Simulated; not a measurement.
# C2Cl2O4Pb2, PBE: a self-consistent calculation at fixed positions

Program: an electronic-structure code (development build), plane waves with its own PAW datasets. The cell is strained, with displaced atoms. It was generated, and needn't be a real material.

## Input

Lengths are in Å, energies in eV and positions fractional. Keys for the starting density, mixing and convergence are left out.

```yaml
crystal:
  lattice:
    - [2.914445, 2.848479, -0.007633]
    - [2.903879, -2.837788, 0.012233]
    - [0.834091, 0.033291, -9.261744]
  atoms:
    - { symbol: C, position: [0.646562, 0.393516, 0.495712] }
    - { symbol: C, position: [0.386263, 0.638436, 0.489025] }
    - { symbol: Cl, position: [0.269119, 0.267745, 0.878814] }
    - { symbol: Cl, position: [0.721211, 0.724586, 0.116933] }
    - { symbol: O, position: [0.789913, 0.336909, 0.604519] }
    - { symbol: O, position: [0.659907, 0.210189, 0.39234] }
    - { symbol: O, position: [0.214157, 0.660404, 0.396966] }
    - { symbol: O, position: [0.306938, 0.81669, 0.600895] }
    - { symbol: Pb, position: [0.771541, 0.76477, 0.774956] }
    - { symbol: Pb, position: [0.232056, 0.229861, 0.228464] }
kpoints:
  mp_grid: { grid: [5, 5, 2], shift: [0.0, 0.5, 0.5] }
magnetization:
  spin_polarized: false
scf:
  occupations: { method: fermi_dirac }
  lower_state_search: "off"
hamiltonian:
  pseudopotentials: { kind: paw }
  xc: pbe
basis:
  ecutwfc: 420
```

## Result

- Free energy: -28744.0276 eV per cell, -2874.4028 eV per atom (its zero depends on the PAW datasets)
- Energy extrapolated to zero smearing: -28744.0276 eV per cell
- Valence electrons: 74
- k-points at the start of the run: 25
- Spin: not polarised

Electrons near each atom are the smooth valence density's integral over a sphere (radii in Å: C 1.06, Cl 1.28, O 0.95, Pb 1.40). The spheres may overlap, only waves up to 11 Å⁻¹ are summed, and the values aren't ionic charges.

| Atom | Electrons |
|---|---|
| C 1 | 6.03 |
| C 2 | 6.11 |
| Cl 3 | 6.22 |
| Cl 4 | 6.21 |
| O 5 | 6.04 |
| O 6 | 6.01 |
| O 7 | 6.19 |
| O 8 | 5.88 |
| Pb 9 | 11.79 |
| Pb 10 | 11.81 |

Long-wave Fourier components of the smooth valence density, as its integral over the cell times exp(-iG·r), in electrons:

| h k l | d, Å | Re | Im |
|---|---|---|---|
| 0 0 1 | 9.262 | -12.5 | -0.38 |
| 0 0 2 | 4.631 | -7.42 | 1.05 |
| 1 0 0 | 4.065 | -4.97 | -0.20 |
| 0 1 0 | 4.053 | -5.14 | 0.11 |
| 1 0 1 | 3.818 | -7.61 | 1.67 |
| 0 1 1 | 3.793 | -7.47 | 0.43 |
| 0 1 -1 | 3.637 | 16.4 | -0.50 |
| 1 0 -1 | 3.633 | 16.2 | -0.84 |
| 1 0 2 | 3.162 | -1.67 | -0.87 |
| 0 1 2 | 3.140 | -1.73 | 0.03 |
| 0 0 3 | 3.087 | -8.41 | -0.38 |
| 0 1 -2 | 2.967 | -8.30 | 1.76 |
| 1 0 -2 | 2.958 | -8.42 | 1.04 |
| 1 1 0 | 2.898 | -4.08 | -1.17 |

This state isn't known to be the ground state.
